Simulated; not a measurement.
# Y2C4, r2SCAN: a self-consistent calculation at fixed positions

Program: an electronic-structure code (development build), plane waves with its own PAW datasets. The cell is disordered. It was generated, and needn't be a real material.

## Input

Lengths are in Å, energies in eV and positions fractional. Keys for the starting density, mixing and convergence are left out.

```yaml
crystal:
  lattice:
    - [5.048797, 0.17944, 1.294533]
    - [0.267984, 4.831504, -0.153516]
    - [0.709107, 1.112513, 4.555346]
  atoms:
    - { symbol: "Y", position: [0.439098, 0.149835, 0.204737] }
    - { symbol: "Y", position: [0.886731, 0.578497, 0.494307] }
    - { symbol: C, position: [0.985299, 0.036952, 0.031247] }
    - { symbol: C, position: [0.349892, 0.894036, 0.800156] }
    - { symbol: C, position: [0.139238, 0.555455, 0.889504] }
    - { symbol: C, position: [0.706459, 0.072563, 0.602038] }
kpoints:
  mp_grid: { grid: [4, 4, 4], shift: [0.0, 0.0, 0.0] }
magnetization:
  spin_polarized: false
scf:
  occupations: { method: tetrahedron }
  lower_state_search: "off"
hamiltonian:
  pseudopotentials: { kind: paw }
  xc: r2scan
basis:
  ecutwfc: 500
```

## Result

- Free energy: -8716.5836 eV per cell, -1452.7639 eV per atom (its zero depends on the PAW datasets)
- Valence electrons: 38
- k-points at the start of the run: 36
- Spin: not polarised

Electrons near each atom are the smooth valence density's integral over a sphere (radii in Å: Y 1.40, C 1.06). The spheres may overlap, only waves up to 11 Å⁻¹ are summed, and the values aren't ionic charges.

| Atom | Electrons |
|---|---|
| Y 1 | 8.71 |
| Y 2 | 8.78 |
| C 3 | 3.23 |
| C 4 | 3.41 |
| C 5 | 3.29 |
| C 6 | 3.42 |

Long-wave Fourier components of the smooth valence density, as its integral over the cell times exp(-iG·r), in electrons:

| h k l | d, Å | Re | Im |
|---|---|---|---|
| 1 0 0 | 4.800 | 1.39 | 0.64 |
| 0 1 0 | 4.731 | 3.39 | -1.72 |
| 0 0 1 | 4.279 | -1.36 | -0.85 |
| 1 0 1 | 4.062 | -2.73 | -5.47 |
| 0 1 1 | 3.539 | -0.46 | -4.72 |
| 1 1 1 | 3.408 | 7.89 | 5.14 |
| 1 -1 0 | 3.375 | -7.65 | -7.73 |
| 1 1 0 | 3.364 | -8.63 | 4.23 |
| 0 1 -1 | 2.902 | 9.68 | -0.57 |
| 1 -1 1 | 2.835 | -3.23 | 0.29 |
| 1 0 -1 | 2.717 | -1.51 | -9.59 |
| 2 0 1 | 2.553 | 5.88 | -8.09 |
| 1 -1 -1 | 2.497 | 6.91 | 5.47 |
| 2 0 0 | 2.400 | 2.66 | 6.26 |

This state isn't known to be the ground state.
